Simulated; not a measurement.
# Rh3Ce, PBE: a self-consistent calculation at fixed positions

Program: an electronic-structure code (development build), plane waves with its own PAW datasets. The cell is strained, with displaced atoms. It was generated, and needn't be a real material.

## Input

Lengths are in Å, energies in eV and positions fractional. Keys for the starting density, mixing and convergence are left out.

```yaml
crystal:
  lattice:
    - [4.023727, 0.028975, -0.019271]
    - [0.028975, 3.988219, 0.025119]
    - [-0.019271, 0.025119, 3.936895]
  atoms:
    - { symbol: Rh, position: [0.968238, 0.521157, 0.506957] }
    - { symbol: Rh, position: [0.464063, 0.991257, 0.521178] }
    - { symbol: Rh, position: [0.468317, 0.476592, 0.002968] }
    - { symbol: Ce, position: [0.995284, 0.003118, 0.019709] }
kpoints:
  mp_grid: { grid: [5, 5, 5], shift: [0.5, 0.0, 0.0] }
magnetization:
  spin_polarized: false
scf:
  occupations: { method: fermi_dirac }
  lower_state_search: "off"
hamiltonian:
  pseudopotentials: { kind: paw }
  xc: pbe
basis:
  ecutwfc: 420
```

## Result

- Free energy: -25786.4729 eV per cell, -6446.6182 eV per atom (its zero depends on the PAW datasets)
- Energy extrapolated to zero smearing: -25786.4156 eV per cell
- Valence electrons: 63
- k-points at the start of the run: 63
- Spin: not polarised

Electrons near each atom are the smooth valence density's integral over a sphere (radii in Å: Rh 1.40, Ce 1.40). The spheres may overlap, only waves up to 11 Å⁻¹ are summed, and the values aren't ionic charges.

| Atom | Electrons |
|---|---|
| Rh 1 | 16.43 |
| Rh 2 | 16.44 |
| Rh 3 | 16.42 |
| Ce 4 | 9.82 |

Long-wave Fourier components of the smooth valence density, as its integral over the cell times exp(-iG·r), in electrons:

| h k l | d, Å | Re | Im |
|---|---|---|---|
| 1 0 0 | 4.023 | -5.81 | -2.72 |
| 0 1 0 | 3.988 | -5.90 | 0.40 |
| 0 0 1 | 3.937 | -6.07 | 1.20 |
| 1 1 0 | 2.853 | -6.27 | 0.00 |
| 1 0 -1 | 2.828 | -6.23 | -0.45 |
| 0 1 1 | 2.820 | -6.14 | -2.88 |
| 1 -1 0 | 2.812 | -5.38 | -4.33 |
| 1 0 1 | 2.800 | -5.84 | -2.84 |
| 0 1 -1 | 2.784 | -5.79 | -4.02 |
| 1 1 1 | 2.312 | 26.4 | 3.74 |
| 1 1 -1 | 2.308 | 25.6 | 7.40 |
| 1 -1 -1 | 2.305 | 25.8 | 6.42 |
| 1 -1 1 | 2.271 | 25.9 | 2.67 |
| 2 0 0 | 2.012 | 19.9 | 8.25 |

This state isn't known to be the ground state.
